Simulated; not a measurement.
# F12Te2Hf2, PBE: a self-consistent calculation at fixed positions

Program: an electronic-structure code (development build), plane waves with its own PAW datasets. The cell is a slab in vacuum. It was generated, and needn't be a real material.

## Input

Lengths are in Å, energies in eV and positions fractional. Keys for the starting density, mixing and convergence are left out.

```yaml
crystal:
  lattice:
    - [5.961437, 0.0, 0.0]
    - [3.044677, 5.168338, 0.0]
    - [0.0, 0.0, 26.13131605]
  atoms:
    - { symbol: F, position: [0.381314, 0.36364, 0.38258573] }
    - { symbol: F, position: [0.711606, 0.711199, 0.57382177] }
    - { symbol: F, position: [0.040825, 0.041484, 0.47446104] }
    - { symbol: F, position: [0.357107, 0.398109, 0.66488384] }
    - { symbol: F, position: [0.036188, 0.541659, 0.47592361] }
    - { symbol: F, position: [0.364148, 0.884759, 0.66418645] }
    - { symbol: F, position: [0.367502, 0.882824, 0.38377879] }
    - { symbol: F, position: [0.698104, 0.218668, 0.57127252] }
    - { symbol: F, position: [0.534007, 0.051855, 0.47601896] }
    - { symbol: F, position: [0.850784, 0.392213, 0.66002727] }
    - { symbol: F, position: [0.880271, 0.370356, 0.38421063] }
    - { symbol: F, position: [0.187019, 0.714995, 0.57201247] }
    - { symbol: Te, position: [0.531252, 0.558048, 0.33511616] }
    - { symbol: Te, position: [0.866464, 0.880576, 0.52169263] }
    - { symbol: Hf, position: [0.210142, 0.212045, 0.43092054] }
    - { symbol: Hf, position: [0.534439, 0.551974, 0.61694777] }
kpoints:
  mp_grid: { grid: [4, 4, 1], shift: [0.5, 0.0, 0.0] }
magnetization:
  spin_polarized: false
scf:
  occupations: { method: fermi_dirac }
hamiltonian:
  pseudopotentials: { kind: paw }
  xc: pbe
basis:
  ecutwfc: 420
```

## Result

- Free energy: -55106.8950 eV per cell, -3444.1809 eV per atom (its zero depends on the PAW datasets)
- Energy extrapolated to zero smearing: -55106.7055 eV per cell
- Valence electrons: 168
- k-points at the start of the run: 8
- Spin: not polarised

Electrons near each atom are the smooth valence density's integral over a sphere (radii in Å: F 0.96, Te 1.40, Hf 1.40). The spheres may overlap, only waves up to 11 Å⁻¹ are summed, and the values aren't ionic charges.

| Atom | Electrons |
|---|---|
| F 1 | 6.71 |
| F 2 | 6.72 |
| F 3 | 6.74 |
| F 4 | 6.61 |
| F 5 | 6.75 |
| F 6 | 6.61 |
| F 7 | 6.72 |
| F 8 | 6.72 |
| F 9 | 6.77 |
| F 10 | 6.66 |
| F 11 | 6.71 |
| F 12 | 6.72 |
| Te 13 | 13.97 |
| Te 14 | 13.96 |
| Hf 15 | 24.10 |
| Hf 16 | 24.09 |

Long-wave Fourier components of the smooth valence density, as its integral over the cell times exp(-iG·r), in electrons:

| h k l | d, Å | Re | Im |
|---|---|---|---|
| 0 0 1 | 26.131 | -132 | 5.08 |
| 0 0 2 | 13.066 | 50.8 | -4.44 |
| 0 0 3 | 8.710 | 19.7 | -3.00 |
| 0 0 4 | 6.533 | -42.1 | 12.4 |
| 0 0 5 | 5.226 | 23.1 | -16.8 |
| 1 1 0 | 5.192 | 9.83 | -21.7 |
| 0 1 0 | 5.168 | -23.2 | -5.85 |
| 1 0 0 | 5.136 | -23.7 | -9.49 |
| 1 1 1 | 5.092 | -5.15 | 25.1 |
| 1 1 -1 | 5.092 | 3.45 | -4.41 |
| 0 1 1 | 5.070 | -5.41 | -2.55 |
| 0 1 -1 | 5.070 | 23.1 | 13.8 |
| 1 0 1 | 5.040 | -4.00 | -0.18 |
| 1 0 -1 | 5.040 | 22.3 | 14.0 |

This state isn't known to be the ground state.
